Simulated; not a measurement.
# PdRhLi2, PBE: a self-consistent calculation at fixed positions

Program: an electronic-structure code (development build), plane waves with its own PAW datasets. The cell is a known structure type with other elements put in, then strained and with its atoms displaced. It was generated, and needn't be a real material.

## Input

Lengths are in Å, energies in eV and positions fractional. Keys for the starting density, mixing and convergence are left out.

```yaml
crystal:
  lattice:
    - [-0.014067, 2.931563, 2.918412]
    - [2.899823, -0.000148, 2.904493]
    - [2.89093, 2.908752, 0.008745]
  atoms:
    - { symbol: Pd, position: [0.065904, 0.892416, 0.01527] }
    - { symbol: Rh, position: [0.786168, 0.710443, 0.763626] }
    - { symbol: Li, position: [0.231924, 0.264156, 0.276819] }
    - { symbol: Li, position: [0.516106, 0.40504, 0.549915] }
kpoints:
  mp_grid: { grid: [5, 5, 5], shift: [0.5, 0.0, 0.5] }
magnetization:
  spin_polarized: false
scf:
  occupations: { method: fermi_dirac }
  lower_state_search: "off"
hamiltonian:
  pseudopotentials: { kind: paw }
  xc: pbe
basis:
  ecutwfc: 420
```

## Result

- Free energy: -13784.7739 eV per cell, -3446.1935 eV per atom (its zero depends on the PAW datasets)
- Energy extrapolated to zero smearing: -13784.7013 eV per cell
- Valence electrons: 41
- k-points at the start of the run: 63
- Spin: not polarised

Electrons near each atom are the smooth valence density's integral over a sphere (radii in Å: Pd 1.40, Rh 1.40, Li 1.40). The spheres may overlap, only waves up to 11 Å⁻¹ are summed, and the values aren't ionic charges.

| Atom | Electrons |
|---|---|
| Pd 1 | 17.62 |
| Rh 2 | 16.46 |
| Li 3 | 3.52 |
| Li 4 | 3.31 |

Long-wave Fourier components of the smooth valence density, as its integral over the cell times exp(-iG·r), in electrons:

| h k l | d, Å | Re | Im |
|---|---|---|---|
| 1 0 0 | 3.380 | 12.5 | 4.52 |
| 0 1 0 | 3.358 | 5.11 | 16.1 |
| 1 1 1 | 3.358 | 9.99 | -7.94 |
| 0 0 1 | 3.345 | 11.3 | 9.05 |
| 1 0 1 | 2.920 | -0.21 | -3.00 |
| 1 1 0 | 2.907 | 0.28 | 3.58 |
| 0 1 1 | 2.902 | -0.84 | 5.54 |
| 2 1 1 | 2.068 | 17.3 | -3.87 |
| 1 -1 0 | 2.067 | 12.4 | -10.7 |
| 1 0 -1 | 2.056 | 17.1 | -2.66 |
| 0 1 -1 | 2.052 | 14.4 | 8.89 |
| 1 2 1 | 2.052 | 14.4 | 7.67 |
| 1 1 2 | 2.050 | 17.5 | -1.16 |
| 2 0 1 | 1.767 | -0.46 | -7.36 |

This state isn't known to be the ground state.
